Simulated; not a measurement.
# Bi2Mg2Ba, a composed functional: a self-consistent calculation at fixed positions

Program: an electronic-structure code (development build), plane waves with its own PAW datasets. The cell is strained, with displaced atoms. It was generated, and needn't be a real material.

## Input

Lengths are in Å, energies in eV and positions fractional. Keys for the starting density, mixing and convergence are left out.

```yaml
crystal:
  lattice:
    - [2.545241, 4.388705, 0.097755]
    - [-2.494994, 4.359695, 0.096335]
    - [0.002403, 0.18953, 8.376359]
  atoms:
    - { symbol: Bi, position: [0.307411, 0.335577, 0.302738] }
    - { symbol: Bi, position: [0.689721, 0.681584, 0.747112] }
    - { symbol: Mg, position: [0.312499, 0.321653, 0.605315] }
    - { symbol: Mg, position: [0.587657, 0.666157, 0.41773] }
    - { symbol: Ba, position: [0.918215, 0.109512, 0.993863] }
kpoints:
  mp_grid: { grid: [4, 4, 2], shift: [0.5, 0.0, 0.0] }
magnetization:
  spin_polarized: false
scf:
  occupations: { method: cold, width: 0.0311 }
  lower_state_search: "off"
hamiltonian:
  pseudopotentials: { kind: paw }
  xc: { exchange: { pbe: 0.86, b88: 0.14 }, correlation: lyp }
basis:
  ecutwfc: 420
```

## Result

- Free energy: -34574.3291 eV per cell, -6914.8658 eV per atom (its zero depends on the PAW datasets)
- Energy extrapolated to zero smearing: -34574.3291 eV per cell
- Valence electrons: 60
- k-points at the start of the run: 16
- Spin: not polarised

Electrons near each atom are the smooth valence density's integral over a sphere (radii in Å: Bi 1.40, Mg 1.40, Ba 1.40). The spheres may overlap, only waves up to 11 Å⁻¹ are summed, and the values aren't ionic charges.

| Atom | Electrons |
|---|---|
| Bi 1 | 13.06 |
| Bi 2 | 13.05 |
| Mg 3 | 8.98 |
| Mg 4 | 8.86 |
| Ba 5 | 7.34 |

Long-wave Fourier components of the smooth valence density, as the integral over the cell of the density times exp(-iG·r), in electrons:

| h k l | d, Å | Re | Im |
|---|---|---|---|
| 0 0 1 | 8.370 | -11.9 | 2.19 |
| 1 0 0 | 4.388 | -13.1 | -0.50 |
| 1 1 0 | 4.371 | -14.4 | -2.36 |
| 0 1 0 | 4.345 | -13.4 | -3.31 |
| 0 0 2 | 4.185 | -7.60 | 5.74 |
| 1 1 1 | 3.947 | 19.1 | -5.14 |
| 1 0 1 | 3.923 | 1.73 | 8.82 |
| 0 1 1 | 3.892 | 2.08 | -0.14 |
| 1 0 -1 | 3.851 | 25.5 | 6.21 |
| 0 1 -1 | 3.822 | 21.0 | -1.43 |
| 1 1 -1 | 3.805 | 3.97 | 2.79 |
| 1 1 2 | 3.093 | 19.2 | -0.27 |
| 1 0 2 | 3.063 | -0.27 | -3.53 |
| 0 1 2 | 3.048 | -0.09 | -4.82 |

This state isn't known to be the ground state.
